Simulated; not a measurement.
# RhF5KRb3, PBE: a self-consistent calculation at fixed positions

Program: an electronic-structure code (development build), plane waves with its own PAW datasets. The system is an isolated atom, molecule or cluster in a periodic box.

## Input

Lengths are in Å, energies in eV and positions fractional. Keys for the starting density, mixing and convergence are left out.

```yaml
crystal:
  lattice:
    - [13.033559, 0.0, 0.0]
    - [0.0, 13.525536, 0.0]
    - [0.0, 0.0, 13.402039]
  atoms:
    - { symbol: Rh, position: [0.441187993, 0.425275225, 0.577967538] }
    - { symbol: F, position: [0.323093921, 0.473557116, 0.644979086] }
    - { symbol: F, position: [0.430726424, 0.311341717, 0.65905636] }
    - { symbol: F, position: [0.457204743, 0.545386034, 0.508668479] }
    - { symbol: F, position: [0.359464396, 0.374446526, 0.47695034] }
    - { symbol: K, position: [0.469557684, 0.688658283, 0.418352026] }
    - { symbol: Rb, position: [0.407808519, 0.670157094, 0.677546466] }
    - { symbol: F, position: [0.522795118, 0.484822987, 0.685789327] }
    - { symbol: Rb, position: [0.500361752, 0.441610348, 0.314210673] }
    - { symbol: Rb, position: [0.676906079, 0.563197969, 0.547804288] }
kpoints:
  mp_grid: { grid: [1, 1, 1], shift: [0.0, 0.0, 0.0] }
magnetization:
  spin_polarized: false
scf:
  occupations: { method: gaussian, width: 0.1191 }
  lower_state_search: "off"
hamiltonian:
  pseudopotentials: { kind: paw }
  xc: pbe
basis:
  ecutwfc: 420
```

## Result

- Free energy: -21783.3793 eV per cell, -2178.3379 eV per atom (its zero depends on the PAW datasets)
- Energy extrapolated to zero smearing: -21783.3750 eV per cell
- Valence electrons: 88
- k-points at the start of the run: 1
- Spin: not polarised

Electrons near each atom are the smooth valence density's integral over a sphere (radii in Å: Rh 1.40, F 0.96, K 1.40, Rb 1.40). The spheres may overlap, only waves up to 11 Å⁻¹ are summed, and the values aren't ionic charges.

| Atom | Electrons |
|---|---|
| Rh 1 | 17.10 |
| F 2 | 6.67 |
| F 3 | 6.69 |
| F 4 | 6.78 |
| F 5 | 6.73 |
| K 6 | 7.88 |
| Rb 7 | 7.43 |
| F 8 | 6.70 |
| Rb 9 | 7.43 |
| Rb 10 | 7.44 |

Long-wave Fourier components of the smooth valence density, as its integral over the cell times exp(-iG·r), in electrons:

| h k l | d, Å | Re | Im |
|---|---|---|---|
| 0 1 0 | 13.525 | -65.9 | -3.62 |
| 0 0 1 | 13.402 | -62.0 | 23.3 |
| 1 0 0 | 13.034 | -70.6 | -20.2 |
| 0 1 1 | 9.520 | 50.8 | -15.4 |
| 0 1 -1 | 9.520 | 43.0 | 20.0 |
| 1 1 0 | 9.385 | 44.7 | 16.4 |
| 1 -1 0 | 9.385 | 59.6 | 9.88 |
| 1 0 1 | 9.344 | 58.5 | -2.96 |
| 1 0 -1 | 9.344 | 39.1 | 30.6 |
| 1 1 1 | 7.688 | -39.7 | -0.48 |
| 1 1 -1 | 7.688 | -18.1 | -21.6 |
| 1 -1 1 | 7.688 | -45.9 | 6.69 |
| 1 -1 -1 | 7.688 | -41.4 | -21.7 |
| 0 2 0 | 6.763 | 24.1 | 11.7 |

This state isn't known to be the ground state.
